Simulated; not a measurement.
# LuFeMnO4, r2SCAN: a self-consistent calculation at fixed positions

Program: an electronic-structure code (development build), plane waves with its own PAW datasets. The cell is a crystal's, with a point defect. It was generated, and needn't be a real material.

## Input

Lengths are in Å, energies in eV and positions fractional. Keys for the starting density, mixing and convergence are left out.

```yaml
crystal:
  lattice:
    - [3.383249, -0.042943, 0.026577]
    - [-1.728814, 2.893076, -0.037849]
    - [0.089885, -1.983859, 8.24053]
  atoms:
    - { symbol: Lu, position: [0.000296, 0.035881, 0.999409] }
    - { symbol: Fe, position: [0.246847, 0.438914, 0.65039] }
    - { symbol: Mn, position: [0.791854, 0.585051, 0.348781] }
    - { symbol: O, position: [0.110315, 0.25158, 0.379384] }
    - { symbol: O, position: [0.8506, 0.72328, 0.610333] }
    - { symbol: O, position: [0.263424, 0.55197, 0.867105] }
    - { symbol: O, position: [0.689049, 0.402797, 0.127577] }
kpoints:
  mp_grid: { grid: [6, 6, 3], shift: [0.0, 0.5, 0.0] }
magnetization:
  spin_polarized: false
scf:
  occupations: { method: fermi_dirac }
  lower_state_search: "off"
hamiltonian:
  pseudopotentials: { kind: paw }
  xc: r2scan
basis:
  ecutwfc: 500
```

## Result

- Free energy: -25410.2185 eV per cell, -3630.0312 eV per atom (its zero depends on the PAW datasets)
- Energy extrapolated to zero smearing: -25410.1242 eV per cell
- Valence electrons: 80
- k-points at the start of the run: 54
- Spin: not polarised

Electrons near each atom are the smooth valence density's integral over a sphere (radii in Å: Lu 1.40, Fe 1.40, Mn 1.40, O 0.95). The spheres may overlap, only waves up to 11 Å⁻¹ are summed, and the values aren't ionic charges.

| Atom | Electrons |
|---|---|
| Lu 1 | 23.25 |
| Fe 2 | 16.46 |
| Mn 3 | 15.29 |
| O 4 | 5.72 |
| O 5 | 5.72 |
| O 6 | 5.87 |
| O 7 | 5.87 |

Long-wave Fourier components of the smooth valence density, as the integral over the cell of the density times exp(-iG·r), in electrons:

| h k l | d, Å | Re | Im |
|---|---|---|---|
| 0 0 1 | 8.223 | 5.62 | 0.74 |
| 0 0 2 | 4.111 | 12.6 | -0.84 |
| 1 -1 0 | 2.919 | 27.0 | 4.64 |
| 1 -1 1 | 2.881 | -11.6 | 4.18 |
| 1 0 0 | 2.864 | 23.5 | -0.98 |
| 0 1 -1 | 2.857 | 23.7 | -3.10 |
| 1 0 -1 | 2.804 | -9.50 | 1.67 |
| 0 1 0 | 2.786 | -11.0 | -3.88 |
| 0 0 3 | 2.741 | 34.1 | 0.76 |
| 1 -1 -1 | 2.636 | 23.8 | 1.94 |
| 0 1 -2 | 2.619 | 25.5 | -5.13 |
| 1 0 1 | 2.616 | 26.7 | -1.51 |
| 1 -1 2 | 2.555 | 17.8 | 1.44 |
| 1 0 -2 | 2.483 | 19.9 | -3.03 |

This state isn't known to be the ground state. Spin polarisation was switched off, and a magnetic state may lie much lower.
